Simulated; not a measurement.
# In4Au2Ca2, PBE: a self-consistent calculation at fixed positions

Program: an electronic-structure code (development build), plane waves with its own PAW datasets. The cell is a crystal's, with a point defect. It was generated, and needn't be a real material.

## Input

Lengths are in Å, energies in eV and positions fractional. Keys for the starting density, mixing and convergence are left out.

```yaml
crystal:
  lattice:
    - [4.522757, 0.034894, -0.079617]
    - [2.220288, -5.354355, -0.086233]
    - [0.132539, -0.065627, -7.3972]
  atoms:
    - { symbol: In, position: [0.317207, 0.293688, 0.948433] }
    - { symbol: Au, position: [0.644966, 0.703695, 0.448786] }
    - { symbol: In, position: [0.623058, 0.736638, 0.052993] }
    - { symbol: In, position: [0.349294, 0.298705, 0.546717] }
    - { symbol: Au, position: [0.719039, 0.391143, 0.741589] }
    - { symbol: In, position: [0.210093, 0.544683, 0.264079] }
    - { symbol: Ca, position: [0.035482, 0.871362, 0.758084] }
    - { symbol: Ca, position: [0.912618, 0.161891, 0.24572] }
kpoints:
  mp_grid: { grid: [4, 4, 3], shift: [0.5, 0.5, 0.0] }
magnetization:
  spin_polarized: false
scf:
  occupations: { method: fermi_dirac, width: 0.0126 }
  lower_state_search: "off"
hamiltonian:
  pseudopotentials: { kind: paw }
  xc: pbe
basis:
  ecutwfc: 420
```

## Result

- Free energy: -52325.3563 eV per cell, -6540.6695 eV per atom (its zero depends on the PAW datasets)
- Energy extrapolated to zero smearing: -52325.3551 eV per cell
- Valence electrons: 110
- k-points at the start of the run: 24
- Spin: not polarised

Electrons near each atom are the smooth valence density's integral over a sphere (radii in Å: In 1.40, Au 1.40, Ca 1.40). The spheres may overlap, only waves up to 11 Å⁻¹ are summed, and the values aren't ionic charges.

| Atom | Electrons |
|---|---|
| In 1 | 11.68 |
| Au 2 | 17.88 |
| In 3 | 11.55 |
| In 4 | 11.76 |
| Au 5 | 18.09 |
| In 6 | 11.84 |
| Ca 7 | 8.46 |
| Ca 8 | 8.50 |

Long-wave Fourier components of the smooth valence density, as the integral over the cell of the density times exp(-iG·r), in electrons:

| h k l | d, Å | Re | Im |
|---|---|---|---|
| 0 0 1 | 7.393 | -6.89 | 3.52 |
| 0 1 0 | 5.371 | -24.8 | -2.59 |
| 0 1 1 | 4.383 | 19.6 | -5.10 |
| 0 1 -1 | 4.309 | -8.76 | -2.97 |
| 1 0 0 | 4.190 | -13.0 | 9.04 |
| 1 1 0 | 4.143 | -3.97 | -4.61 |
| 0 0 2 | 3.696 | -2.95 | 3.63 |
| 1 0 1 | 3.687 | -3.18 | -7.10 |
| 1 1 1 | 3.677 | 2.11 | 13.0 |
| 1 0 -1 | 3.605 | 10.9 | -3.12 |
| 1 1 -1 | 3.554 | -0.67 | -7.92 |
| 0 1 2 | 3.071 | -0.79 | 7.60 |
| 0 1 -2 | 3.020 | 6.22 | 10.9 |
| 1 -1 0 | 2.829 | 23.5 | 2.57 |

This state isn't known to be the ground state.
